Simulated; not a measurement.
# S2KSc, PBE: a self-consistent calculation at fixed positions

Program: an electronic-structure code (development build), plane waves with its own PAW datasets. The cell is a known structure type with other elements put in, then strained and with its atoms displaced. It was generated, and needn't be a real material.

## Input

Lengths are in Å, energies in eV and positions fractional. Keys for the starting density, mixing and convergence are left out.

```yaml
crystal:
  lattice:
    - [3.825367, 0.021437, 0.027791]
    - [-1.894118, 3.29888, -0.079072]
    - [0.041802, -2.353114, 7.498494]
  atoms:
    - { symbol: S, position: [0.26246, 0.552356, 0.822289] }
    - { symbol: S, position: [0.718472, 0.470756, 0.176387] }
    - { symbol: K, position: [0.505085, 0.004498, 0.494148] }
    - { symbol: Sc, position: [0.991363, 0.991751, 0.997944] }
kpoints:
  mp_grid: { grid: [6, 6, 3], shift: [0.5, 0.0, 0.0] }
magnetization:
  spin_polarized: false
scf:
  occupations: { method: fermi_dirac }
  lower_state_search: "off"
hamiltonian:
  pseudopotentials: { kind: paw }
  xc: pbe
basis:
  ecutwfc: 420
```

## Result

- Free energy: -5484.6651 eV per cell, -1371.1663 eV per atom (its zero depends on the PAW datasets)
- Energy extrapolated to zero smearing: -5484.6651 eV per cell
- Valence electrons: 32
- k-points at the start of the run: 54
- Spin: not polarised

Electrons near each atom are the smooth valence density's integral over a sphere (radii in Å: S 1.32, K 1.40, Sc 1.40). The spheres may overlap, only waves up to 11 Å⁻¹ are summed, and the values aren't ionic charges.

| Atom | Electrons |
|---|---|
| S 1 | 5.42 |
| S 2 | 5.42 |
| K 3 | 7.84 |
| Sc 4 | 9.60 |

Long-wave Fourier components of the smooth valence density, as its integral over the cell times exp(-iG·r), in electrons:

| h k l | d, Å | Re | Im |
|---|---|---|---|
| 0 0 1 | 7.450 | 6.63 | -0.15 |
| 0 0 2 | 3.725 | 8.73 | 0.59 |
| 0 1 -1 | 3.291 | 0.00 | 0.72 |
| 1 0 0 | 3.288 | 0.39 | 0.49 |
| 1 -1 0 | 3.244 | 0.52 | -0.07 |
| 1 0 -1 | 3.196 | 6.24 | -0.41 |
| 1 -1 1 | 3.188 | 6.34 | -0.51 |
| 0 1 0 | 3.138 | 6.15 | 0.61 |
| 0 1 -2 | 2.897 | 15.0 | -0.66 |
| 1 0 1 | 2.851 | 14.9 | 0.68 |
| 1 -1 -1 | 2.799 | 14.5 | 0.26 |
| 1 -1 2 | 2.694 | -1.88 | -0.60 |
| 1 0 -2 | 2.678 | -1.81 | 0.48 |
| 0 1 1 | 2.610 | -1.48 | 0.52 |

This state isn't known to be the ground state.
